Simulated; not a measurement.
# Cs2Zn8As6, PBE: a self-consistent calculation at fixed positions

Program: an electronic-structure code (development build), plane waves with its own PAW datasets. The cell is a slab in vacuum. It was generated, and needn't be a real material.

## Input

Lengths are in Å, energies in eV and positions fractional. Keys for the starting density, mixing and convergence are left out.

```yaml
crystal:
  lattice:
    - [4.172424, 0.0, 0.0]
    - [-0.426095, -10.345752, 0.0]
    - [0.0, 0.0, 16.285756]
  atoms:
    - { symbol: Cs, position: [0.995116, 0.502707, 0.063501] }
    - { symbol: Cs, position: [0.986017, 0.49376, 0.334636] }
    - { symbol: Zn, position: [0.993215, 0.160418, 0.198071] }
    - { symbol: Zn, position: [0.972833, 0.151026, 0.468533] }
    - { symbol: Zn, position: [0.488039, 0.159631, 0.06412] }
    - { symbol: Zn, position: [0.506301, 0.13981, 0.338082] }
    - { symbol: Zn, position: [0.976854, 0.829582, 0.203944] }
    - { symbol: Zn, position: [0.961746, 0.831951, 0.466734] }
    - { symbol: Zn, position: [0.466984, 0.838144, 0.06055] }
    - { symbol: Zn, position: [0.514653, 0.838327, 0.331026] }
    - { symbol: As, position: [0.451396, 0.271586, 0.204899] }
    - { symbol: As, position: [0.466365, 0.273702, 0.458829] }
    - { symbol: As, position: [0.472614, 0.711989, 0.19697] }
    - { symbol: As, position: [0.472858, 0.701855, 0.460212] }
    - { symbol: As, position: [0.999142, 0.002533, 0.065661] }
    - { symbol: As, position: [0.995305, 0.983951, 0.332642] }
kpoints:
  mp_grid: { grid: [4, 2, 1], shift: [0.0, 0.0, 0.0] }
magnetization:
  spin_polarized: false
scf:
  occupations: { method: methfessel_paxton, width: 0.1804 }
  lower_state_search: "off"
hamiltonian:
  pseudopotentials: { kind: paw }
  xc: pbe
basis:
  ecutwfc: 420
```

## Result

- Free energy: -67031.1399 eV per cell, -4189.4462 eV per atom (its zero depends on the PAW datasets)
- Energy extrapolated to zero smearing: -67031.1377 eV per cell
- Valence electrons: 204
- k-points at the start of the run: 6
- Spin: not polarised

Electrons near each atom are the smooth valence density's integral over a sphere (radii in Å: Cs 1.40, Zn 1.40, As 1.40). The spheres may overlap, only waves up to 11 Å⁻¹ are summed, and the values aren't ionic charges.

| Atom | Electrons |
|---|---|
| Cs 1 | 6.69 |
| Cs 2 | 6.71 |
| Zn 3 | 11.39 |
| Zn 4 | 11.16 |
| Zn 5 | 11.07 |
| Zn 6 | 11.30 |
| Zn 7 | 11.31 |
| Zn 8 | 11.15 |
| Zn 9 | 11.03 |
| Zn 10 | 11.31 |
| As 11 | 14.24 |
| As 12 | 14.06 |
| As 13 | 14.18 |
| As 14 | 14.00 |
| As 15 | 13.98 |
| As 16 | 14.19 |

Long-wave Fourier components of the smooth valence density, as its integral over the cell times exp(-iG·r), in electrons:

| h k l | d, Å | Re | Im |
|---|---|---|---|
| 0 0 1 | 16.286 | -16.2 | -122 |
| 0 1 0 | 10.346 | 50.9 | 2.31 |
| 0 1 1 | 8.733 | 5.31 | -31.6 |
| 0 1 -1 | 8.733 | 1.81 | 30.7 |
| 0 0 2 | 8.143 | 12.9 | -0.06 |
| 0 1 2 | 6.399 | 2.58 | 1.05 |
| 0 1 -2 | 6.399 | 4.74 | -2.83 |
| 0 0 3 | 5.429 | -19.1 | -39.8 |
| 0 2 0 | 5.173 | -44.1 | -6.23 |
| 0 2 1 | 4.930 | 21.0 | 27.0 |
| 0 2 -1 | 4.930 | 25.2 | -23.8 |
| 0 1 3 | 4.807 | 15.3 | -14.1 |
| 0 1 -3 | 4.807 | 16.5 | 17.3 |
| 0 2 2 | 4.366 | -2.94 | 3.45 |

This state isn't known to be the ground state.
